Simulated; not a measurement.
# K2ScF6Na, r2SCAN: a self-consistent calculation at fixed positions

Program: an electronic-structure code (development build), plane waves with its own PAW datasets. The cell is strained, with displaced atoms. It was generated, and needn't be a real material.

## Input

Lengths are in Å, energies in eV and positions fractional. Keys for the starting density, mixing and convergence are left out.

```yaml
crystal:
  lattice:
    - [-0.000747, 4.24817, 4.252437]
    - [4.242813, -0.0029, 4.25459]
    - [4.240608, 4.248119, -0.000695]
  atoms:
    - { symbol: K, position: [0.255341, 0.251994, 0.259028] }
    - { symbol: K, position: [0.761656, 0.74034, 0.761589] }
    - { symbol: Sc, position: [0.997496, 0.006676, 0.996247] }
    - { symbol: F, position: [0.749214, 0.232202, 0.236687] }
    - { symbol: F, position: [0.225544, 0.766342, 0.252331] }
    - { symbol: F, position: [0.234398, 0.777847, 0.761298] }
    - { symbol: F, position: [0.775955, 0.236898, 0.754975] }
    - { symbol: F, position: [0.246017, 0.235886, 0.755952] }
    - { symbol: F, position: [0.756466, 0.759547, 0.234862] }
    - { symbol: Na, position: [0.505961, 0.483492, 0.50833] }
kpoints:
  mp_grid: { grid: [4, 4, 4], shift: [0.0, 0.5, 0.0] }
magnetization:
  spin_polarized: false
scf:
  occupations: { method: gaussian, width: 0.0264 }
  lower_state_search: "off"
hamiltonian:
  pseudopotentials: { kind: paw }
  xc: r2scan
basis:
  ecutwfc: 500
```

## Result

- Free energy: -11590.9779 eV per cell, -1159.0978 eV per atom (its zero depends on the PAW datasets)
- Energy extrapolated to zero smearing: -11590.9779 eV per cell
- Valence electrons: 80
- k-points at the start of the run: 32
- Spin: not polarised

Electrons near each atom are the smooth valence density's integral over a sphere (radii in Å: K 1.40, Sc 1.40, F 0.96, Na 1.40). The spheres may overlap, only waves up to 11 Å⁻¹ are summed, and the values aren't ionic charges.

| Atom | Electrons |
|---|---|
| K 1 | 7.79 |
| K 2 | 7.79 |
| Sc 3 | 10.23 |
| F 4 | 6.76 |
| F 5 | 6.74 |
| F 6 | 6.76 |
| F 7 | 6.76 |
| F 8 | 6.75 |
| F 9 | 6.74 |
| Na 10 | 8.53 |

Long-wave Fourier components of the smooth valence density, as its integral over the cell times exp(-iG·r), in electrons:

| h k l | d, Å | Re | Im |
|---|---|---|---|
| 0 1 0 | 4.909 | 4.17 | -1.18 |
| 1 0 0 | 4.905 | 3.96 | 0.41 |
| 0 0 1 | 4.905 | 2.67 | 0.59 |
| 1 1 1 | 4.904 | 4.48 | -0.10 |
| 1 1 0 | 4.254 | 15.1 | 0.65 |
| 1 0 1 | 4.250 | 15.3 | 2.52 |
| 0 1 1 | 4.242 | 15.4 | 1.21 |
| 0 1 -1 | 3.007 | 11.9 | 1.12 |
| 2 1 1 | 3.005 | 12.0 | -0.55 |
| 1 2 1 | 3.004 | 12.4 | -1.23 |
| 1 -1 0 | 3.003 | 12.4 | -2.58 |
| 1 0 -1 | 3.003 | 11.9 | 0.27 |
| 1 1 2 | 3.001 | 12.2 | -0.68 |
| 1 2 0 | 2.565 | 0.61 | -1.51 |

This state isn't known to be the ground state.
